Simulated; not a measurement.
# O, a composed functional: a self-consistent calculation at fixed positions

Program: an electronic-structure code (development build), plane waves with its own PAW datasets. The system is an isolated atom, molecule or cluster in a periodic box.

## Input

Lengths are in Å, energies in eV and positions fractional. Keys for the starting density, mixing and convergence are left out.

```yaml
crystal:
  lattice:
    - [11.565114, 0.0, 0.0]
    - [0.0, 9.14071, 0.0]
    - [0.0, 0.0, 8.496863]
  atoms:
    - { symbol: O, position: [0.204528, 0.783849, 0.626442] }
kpoints:
  mp_grid: { grid: [1, 1, 1], shift: [0.0, 0.0, 0.0] }
magnetization:
  spin_polarized: false
scf:
  occupations: { method: fermi_dirac }
  lower_state_search: "off"
hamiltonian:
  pseudopotentials: { kind: paw }
  xc:
    exchange: { pbe: { weight: 1.0, kappa: 1.221, mu: 0.1974 } }
    correlation: lyp
basis:
  ecutwfc: 420
```

## Result

- Free energy: -560.6974 eV per cell, -560.6974 eV per atom (its zero depends on the PAW datasets)
- Energy extrapolated to zero smearing: -560.5064 eV per cell
- Valence electrons: 6
- k-points at the start of the run: 1
- Spin: not polarised

Electrons near each atom are the smooth valence density's integral over a sphere (radii in Å: O 0.95). The spheres may overlap, only waves up to 11 Å⁻¹ are summed, and the values aren't ionic charges.

| Atom | Electrons |
|---|---|
| O 1 | 4.99 |

Long-wave Fourier components of the smooth valence density, as its integral over the cell times exp(-iG·r), in electrons:

| h k l | d, Å | Re | Im |
|---|---|---|---|
| 1 0 0 | 11.565 | 1.65 | -5.61 |
| 0 1 0 | 9.141 | 1.21 | 5.62 |
| 0 0 1 | 8.497 | -4.00 | 4.07 |
| 1 1 0 | 7.171 | 5.58 | 0.41 |
| 1 -1 0 | 7.171 | -4.92 | -2.68 |
| 1 0 1 | 6.848 | 2.71 | 4.86 |
| 1 0 -1 | 6.848 | -4.90 | 2.62 |
| 0 1 1 | 6.223 | -4.63 | -2.93 |
| 0 1 -1 | 6.223 | 3.01 | -4.57 |
| 2 0 0 | 5.783 | -4.54 | -2.92 |
| 1 1 1 | 5.480 | -4.01 | 3.52 |
| 1 1 -1 | 5.480 | -3.45 | -4.07 |
| 1 -1 1 | 5.480 | 5.11 | -1.56 |
| 1 -1 -1 | 5.480 | 1.46 | 5.13 |

This state isn't known to be the ground state.
